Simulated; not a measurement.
# O9BaTa2Bi2, a composed functional: a self-consistent calculation at fixed positions

Program: an electronic-structure code (development build), plane waves with its own PAW datasets. The cell is strained, with displaced atoms. It was generated, and needn't be a real material.

## Input

Lengths are in Å, energies in eV and positions fractional. Keys for the starting density, mixing and convergence are left out.

```yaml
crystal:
  lattice:
    - [0.032876, 3.977214, 0.021351]
    - [3.997296, 0.032876, 0.036563]
    - [1.895956, 1.93548, -13.096461]
  atoms:
    - { symbol: O, position: [0.345497, 0.343444, 0.320261] }
    - { symbol: O, position: [0.663759, 0.658449, 0.679513] }
    - { symbol: Ba, position: [0.998934, 0.986222, 0.000405] }
    - { symbol: Ta, position: [0.414399, 0.414167, 0.175778] }
    - { symbol: Ta, position: [0.599505, 0.586928, 0.828682] }
    - { symbol: O, position: [0.504379, 0.510886, 0.001052] }
    - { symbol: O, position: [0.751146, 0.249368, 0.501034] }
    - { symbol: O, position: [0.245563, 0.757966, 0.499553] }
    - { symbol: O, position: [0.9213, 0.421986, 0.165924] }
    - { symbol: O, position: [0.424597, 0.926421, 0.156075] }
    - { symbol: O, position: [0.076809, 0.581435, 0.839432] }
    - { symbol: O, position: [0.595301, 0.079502, 0.842645] }
    - { symbol: Bi, position: [0.205825, 0.207369, 0.59445] }
    - { symbol: Bi, position: [0.795085, 0.80358, 0.400049] }
kpoints:
  mp_grid: { grid: [5, 5, 2], shift: [0.0, 0.5, 0.0] }
magnetization:
  spin_polarized: false
scf:
  occupations: { method: fermi_dirac }
  lower_state_search: "off"
hamiltonian:
  pseudopotentials: { kind: paw }
  xc: { exchange: slater, correlation: pbe }
basis:
  ecutwfc: 420
```

## Result

- Free energy: -53822.4312 eV per cell, -3844.4594 eV per atom (its zero depends on the PAW datasets)
- Energy extrapolated to zero smearing: -53822.4312 eV per cell
- Valence electrons: 120
- k-points at the start of the run: 26
- Spin: not polarised

Electrons near each atom are the smooth valence density's integral over a sphere (radii in Å: O 0.95, Ba 1.40, Ta 1.40, Bi 1.40). The spheres may overlap, only waves up to 11 Å⁻¹ are summed, and the values aren't ionic charges.

| Atom | Electrons |
|---|---|
| O 1 | 5.57 |
| O 2 | 5.52 |
| Ba 3 | 7.39 |
| Ta 4 | 11.80 |
| Ta 5 | 11.76 |
| O 6 | 5.57 |
| O 7 | 5.52 |
| O 8 | 5.52 |
| O 9 | 5.69 |
| O 10 | 5.68 |
| O 11 | 5.70 |
| O 12 | 5.69 |
| Bi 13 | 12.51 |
| Bi 14 | 12.47 |

Long-wave Fourier components of the smooth valence density, as its integral over the cell times exp(-iG·r), in electrons:

| h k l | d, Å | Re | Im |
|---|---|---|---|
| 0 0 1 | 13.123 | -0.92 | -0.67 |
| 0 0 2 | 6.562 | 4.08 | 0.59 |
| 0 0 3 | 4.374 | -22.1 | 1.36 |
| 0 1 0 | 3.962 | -13.5 | 0.60 |
| 0 1 1 | 3.940 | -13.5 | 1.11 |
| 1 0 0 | 3.938 | -13.4 | 1.55 |
| 1 0 1 | 3.926 | -14.0 | 1.72 |
| 0 1 -1 | 3.660 | -3.85 | 1.41 |
| 1 0 -1 | 3.635 | -3.34 | 0.15 |
| 0 1 2 | 3.611 | -3.31 | 0.70 |
| 1 0 2 | 3.606 | -5.97 | -0.49 |
| 0 0 4 | 3.281 | -13.5 | -0.59 |
| 0 1 -2 | 3.208 | 26.4 | 0.16 |
| 1 0 -2 | 3.186 | 25.3 | -1.46 |

This state isn't known to be the ground state.
